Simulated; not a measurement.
# Os2Ti2, PBE: a self-consistent calculation at fixed positions

Program: an electronic-structure code (development build), plane waves with its own PAW datasets. The cell is strained, with displaced atoms. It was generated, and needn't be a real material.

## Input

Lengths are in Å, energies in eV and positions fractional. Keys for the starting density, mixing and convergence are left out.

```yaml
crystal:
  lattice:
    - [3.168284, 0.028717, -3.092657]
    - [0.034371, 3.100279, 0.005655]
    - [3.107088, 0.040026, 3.031461]
  atoms:
    - { symbol: Os, position: [0.014218, 0.996578, 0.001235] }
    - { symbol: Os, position: [0.497, 0.999989, 0.500972] }
    - { symbol: Ti, position: [0.982251, 0.506058, 0.483261] }
    - { symbol: Ti, position: [0.49413, 0.483099, 0.001459] }
kpoints:
  mp_grid: { grid: [4, 6, 4], shift: [0.5, 0.5, 0.5] }
magnetization:
  spin_polarized: false
scf:
  occupations: { method: fermi_dirac }
  lower_state_search: "off"
hamiltonian:
  pseudopotentials: { kind: paw }
  xc: pbe
basis:
  ecutwfc: 420
```

## Result

- Free energy: -27771.0711 eV per cell, -6942.7678 eV per atom (its zero depends on the PAW datasets)
- Energy extrapolated to zero smearing: -27771.0458 eV per cell
- Valence electrons: 56
- k-points at the start of the run: 48
- Spin: not polarised

Electrons near each atom are the smooth valence density's integral over a sphere (radii in Å: Os 1.40, Ti 1.40). The spheres may overlap, only waves up to 11 Å⁻¹ are summed, and the values aren't ionic charges.

| Atom | Electrons |
|---|---|
| Os 1 | 14.96 |
| Os 2 | 14.95 |
| Ti 3 | 11.30 |
| Ti 4 | 11.31 |

Long-wave Fourier components of the smooth valence density, as its integral over the cell times exp(-iG·r), in electrons:

| h k l | d, Å | Re | Im |
|---|---|---|---|
| 1 0 0 | 4.426 | -0.10 | -0.63 |
| 0 0 1 | 4.339 | 0.05 | -1.09 |
| 1 0 1 | 3.137 | 4.03 | -2.68 |
| 0 1 0 | 3.100 | 3.82 | -0.31 |
| 1 0 -1 | 3.062 | 3.70 | -0.93 |
| 1 1 0 | 2.554 | -0.06 | -0.20 |
| 0 1 1 | 2.544 | 0.02 | -0.05 |
| 1 -1 0 | 2.524 | 0.01 | -2.33 |
| 0 1 -1 | 2.501 | -0.03 | -1.43 |
| 1 1 1 | 2.229 | 23.0 | 1.31 |
| 2 0 0 | 2.213 | 22.7 | 0.74 |
| 1 -1 -1 | 2.183 | 22.4 | -0.55 |
| 1 -1 1 | 2.181 | 22.1 | 0.29 |
| 1 1 -1 | 2.174 | 22.2 | 0.43 |

This state isn't known to be the ground state.
